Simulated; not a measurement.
# Ag3SiO3, PBE0: a self-consistent calculation at fixed positions

Program: an electronic-structure code (development build), plane waves with its own PAW datasets. The cell is a known structure type with other elements put in, at an estimated volume. It was generated, and needn't be a real material.

## Input

Lengths are in Å, energies in eV and positions fractional. Keys for the starting density, mixing and convergence are left out.

```yaml
crystal:
  lattice:
    - [5.144719, 2.970306, 1.174536]
    - [-5.144719, 2.970306, 1.174536]
    - [0.0, -5.940611, 1.174536]
  atoms:
    - { symbol: Ag, position: [0.5005, 0.4995, 0.0] }
    - { symbol: Ag, position: [0.0, 0.5005, 0.4995] }
    - { symbol: Ag, position: [0.4995, 0.0, 0.5005] }
    - { symbol: Si, position: [0.0, 0.0, 0.0] }
    - { symbol: O, position: [0.862, 0.138, 0.0] }
    - { symbol: O, position: [0.0, 0.862, 0.138] }
    - { symbol: O, position: [0.138, 0.0, 0.862] }
kpoints:
  mp_grid: { grid: [3, 3, 3], shift: [0, 0, 0] }
magnetization:
  spin_polarized: false
scf:
  occupations: { method: fermi_dirac }
hamiltonian:
  pseudopotentials: { kind: paw }
  xc: pbe0
basis:
  ecutwfc: 420
```

## Result

The hybrid ran on the mesh above. Its free energy and density were then corrected to a 6×6×6 mesh, by adding the change that a PBE run showed between the two meshes.

- Free energy: -25113.7764 eV per cell, -3587.6823 eV per atom (its zero depends on the PAW datasets)
- Valence electrons: 79
- k-points at the start of the run: 6
- Spin: not polarised

Electrons near each atom are the smooth valence density's integral over a sphere (radii in Å: Ag 1.40, Si 1.40, O 0.95). The spheres may overlap, only waves up to 11 Å⁻¹ are summed, and the values aren't ionic charges.

| Atom | Electrons |
|---|---|
| Ag 1 | 17.95 |
| Ag 2 | 17.95 |
| Ag 3 | 17.95 |
| Si 4 | 9.52 |
| O 5 | 5.99 |
| O 6 | 5.99 |
| O 7 | 5.99 |

Long-wave Fourier components of the smooth valence density, as its integral over the cell times exp(-iG·r), in electrons:

| h k l | d, Å | Re | Im |
|---|---|---|---|
| 0 1 -1 | 5.145 | -7.71 | -3.09 |
| 1 0 -1 | 5.145 | -7.71 | 3.09 |
| 1 -1 0 | 5.145 | -7.71 | -3.09 |
| 0 1 0 | 3.277 | -1.11 | 0.00 |
| 1 0 0 | 3.277 | -1.11 | 0.00 |
| 0 0 1 | 3.277 | -1.11 | 0.00 |
| 1 1 -2 | 2.970 | -14.9 | 0.00 |
| 1 -2 1 | 2.970 | -14.9 | 0.00 |
| 2 -1 -1 | 2.970 | -14.9 | 0.00 |
| 1 1 -1 | 2.764 | 39.5 | 0.00 |
| 1 -1 1 | 2.764 | 39.5 | 0.00 |
| 1 -1 -1 | 2.764 | 39.5 | 0.00 |
| 0 2 -2 | 2.572 | 29.0 | -9.32 |
| 2 0 -2 | 2.572 | 29.0 | 9.32 |

This state isn't known to be the ground state.
